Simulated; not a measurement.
# Sb12Ti8Cu4Br, r2SCAN: a self-consistent calculation at fixed positions

Program: an electronic-structure code (development build), plane waves with its own PAW datasets. The cell is a crystal's, with a point defect. It was generated, and needn't be a real material.

## Input

Lengths are in Å, energies in eV and positions fractional. Keys for the starting density, mixing and convergence are left out.

```yaml
crystal:
  lattice:
    - [7.796651, 3.877818, -0.131142]
    - [-0.07088, 7.897396, 0.010041]
    - [-0.14999, 0.011061, 8.682643]
  atoms:
    - { symbol: Sb, position: [0.987438, 0.279655, 0.380261] }
    - { symbol: Sb, position: [0.982802, 0.772088, 0.38816] }
    - { symbol: Sb, position: [0.515373, 0.99056, 0.387123] }
    - { symbol: Sb, position: [0.512172, 0.497509, 0.395468] }
    - { symbol: Sb, position: [0.243472, 0.363671, 0.617822] }
    - { symbol: Sb, position: [0.251552, 0.869915, 0.610508] }
    - { symbol: Sb, position: [0.751667, 0.137891, 0.619593] }
    - { symbol: Sb, position: [0.749788, 0.633181, 0.614298] }
    - { symbol: Ti, position: [0.000602, 0.260075, 0.728244] }
    - { symbol: Ti, position: [0.985414, 0.757034, 0.730431] }
    - { symbol: Ti, position: [0.491476, 0.024339, 0.746453] }
    - { symbol: Ti, position: [0.514016, 0.494659, 0.731034] }
    - { symbol: Ti, position: [0.254085, 0.360597, 0.285118] }
    - { symbol: Ti, position: [0.247757, 0.861674, 0.263596] }
    - { symbol: Ti, position: [0.759184, 0.105424, 0.267283] }
    - { symbol: Ti, position: [0.760654, 0.621688, 0.276955] }
    - { symbol: Sb, position: [0.228219, 0.141851, 0.995634] }
    - { symbol: Sb, position: [0.257652, 0.6084, 4.0e-05] }
    - { symbol: Sb, position: [0.747647, 0.379918, 0.997189] }
    - { symbol: Sb, position: [0.741944, 0.877947, 0.987727] }
    - { symbol: Cu, position: [0.001825, 0.004048, 0.0056] }
    - { symbol: Cu, position: [0.011685, 0.506641, 0.006312] }
    - { symbol: Cu, position: [0.491453, 0.261392, 0.001996] }
    - { symbol: Cu, position: [0.501168, 0.75234, 0.978347] }
    - { symbol: Br, position: [0.004233, 0.228256, 0.112617] }
kpoints:
  mp_grid: { grid: [3, 3, 2], shift: [0.0, 0.5, 0.0] }
magnetization:
  spin_polarized: false
scf:
  occupations: { method: fermi_dirac }
  lower_state_search: "off"
hamiltonian:
  pseudopotentials: { kind: paw }
  xc: r2scan
basis:
  ecutwfc: 500
```

## Result

- Free energy: -127335.0094 eV per cell, -5093.4004 eV per atom (its zero depends on the PAW datasets)
- Energy extrapolated to zero smearing: -127334.7270 eV per cell
- Valence electrons: 359
- k-points at the start of the run: 10
- Spin: not polarised

Electrons near each atom are the smooth valence density's integral over a sphere (radii in Å: Sb 1.40, Ti 1.40, Cu 1.40, Br 1.40). The spheres may overlap, only waves up to 11 Å⁻¹ are summed, and the values aren't ionic charges.

| Atom | Electrons |
|---|---|
| Sb 1 | 13.41 |
| Sb 2 | 13.20 |
| Sb 3 | 13.13 |
| Sb 4 | 13.12 |
| Sb 5 | 13.19 |
| Sb 6 | 13.09 |
| Sb 7 | 13.16 |
| Sb 8 | 13.17 |
| Ti 9 | 10.70 |
| Ti 10 | 10.61 |
| Ti 11 | 10.62 |
| Ti 12 | 10.63 |
| Ti 13 | 10.62 |
| Ti 14 | 10.57 |
| Ti 15 | 10.68 |
| Ti 16 | 10.72 |
| Sb 17 | 13.71 |
| Sb 18 | 13.16 |
| Sb 19 | 13.43 |
| Sb 20 | 13.14 |
| Cu 21 | 19.01 |
| Cu 22 | 18.63 |
| Cu 23 | 18.44 |
| Cu 24 | 18.39 |
| Br 25 | 7.65 |

Long-wave Fourier components of the smooth valence density, as its integral over the cell times exp(-iG·r), in electrons:

| h k l | d, Å | Re | Im |
|---|---|---|---|
| 0 0 1 | 8.679 | 38.4 | -0.23 |
| 1 0 0 | 7.828 | 8.03 | 3.81 |
| 0 1 0 | 7.102 | -2.47 | -8.32 |
| 1 1 0 | 7.000 | -3.32 | -4.41 |
| 1 0 -1 | 5.915 | 3.08 | 3.24 |
| 1 0 1 | 5.715 | 3.85 | -14.0 |
| 0 1 1 | 5.544 | -2.07 | -6.43 |
| 1 1 -1 | 5.485 | 1.70 | -0.71 |
| 0 1 -1 | 5.449 | 2.93 | -4.84 |
| 1 1 1 | 5.413 | 0.40 | -2.89 |
| 1 -1 0 | 4.390 | 6.93 | 6.61 |
| 0 0 2 | 4.339 | 53.4 | 2.97 |
| 2 1 0 | 4.318 | -2.87 | -3.04 |
| 1 -1 -1 | 3.966 | -0.59 | 6.21 |

This state isn't known to be the ground state.
